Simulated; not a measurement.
# PrSi2Au2, PBE: a self-consistent calculation at fixed positions

Program: an electronic-structure code (development build), plane waves with its own PAW datasets. The cell is disordered. It was generated, and needn't be a real material.

## Input

Lengths are in Å, energies in eV and positions fractional. Keys for the starting density, mixing and convergence are left out.

```yaml
crystal:
  lattice:
    - [4.771704, -0.91528, 0.948769]
    - [0.266595, 5.092232, -0.331068]
    - [0.195466, -0.227547, 4.202759]
  atoms:
    - { symbol: Pr, position: [0.980114, 0.912883, 0.664738] }
    - { symbol: Si, position: [0.24825, 0.45849, 0.660556] }
    - { symbol: Si, position: [0.168292, 0.281733, 0.160991] }
    - { symbol: Au, position: [0.578242, 0.077175, 0.311461] }
    - { symbol: Au, position: [0.661627, 0.38819, 0.841177] }
kpoints:
  mp_grid: { grid: [4, 4, 5], shift: [0.0, 0.5, 0.5] }
magnetization:
  spin_polarized: false
scf:
  occupations: { method: fermi_dirac }
  lower_state_search: "off"
hamiltonian:
  pseudopotentials: { kind: paw }
  xc: pbe
basis:
  ecutwfc: 420
```

## Result

- Free energy: -34504.2043 eV per cell, -6900.8409 eV per atom (its zero depends on the PAW datasets)
- Energy extrapolated to zero smearing: -34504.0092 eV per cell
- Valence electrons: 59
- k-points at the start of the run: 40
- Spin: not polarised

Electrons near each atom are the smooth valence density's integral over a sphere (radii in Å: Pr 1.40, Si 1.40, Au 1.40). The spheres may overlap, only waves up to 11 Å⁻¹ are summed, and the values aren't ionic charges.

| Atom | Electrons |
|---|---|
| Pr 1 | 10.57 |
| Si 2 | 3.70 |
| Si 3 | 3.65 |
| Au 4 | 18.03 |
| Au 5 | 18.11 |

Long-wave Fourier components of the smooth valence density, as its integral over the cell times exp(-iG·r), in electrons:

| h k l | d, Å | Re | Im |
|---|---|---|---|
| 0 1 0 | 5.037 | 6.93 | -15.9 |
| 1 0 0 | 4.762 | -11.7 | 17.0 |
| 0 0 1 | 4.070 | -1.69 | 5.58 |
| 1 -1 0 | 3.694 | -7.37 | -13.4 |
| 1 0 1 | 3.526 | -6.63 | 13.7 |
| 0 1 -1 | 3.303 | -9.39 | 10.4 |
| 1 1 0 | 3.267 | 8.21 | 11.1 |
| 1 -1 1 | 3.139 | 13.2 | 8.34 |
| 0 1 1 | 3.044 | -12.8 | -17.9 |
| 1 0 -1 | 2.790 | 1.55 | -5.25 |
| 1 1 1 | 2.690 | 12.9 | 10.4 |
| 0 2 0 | 2.519 | 9.05 | 5.58 |
| 1 -1 -1 | 2.455 | -8.09 | -14.8 |
| 1 1 -1 | 2.425 | -1.91 | -21.1 |

This state isn't known to be the ground state.
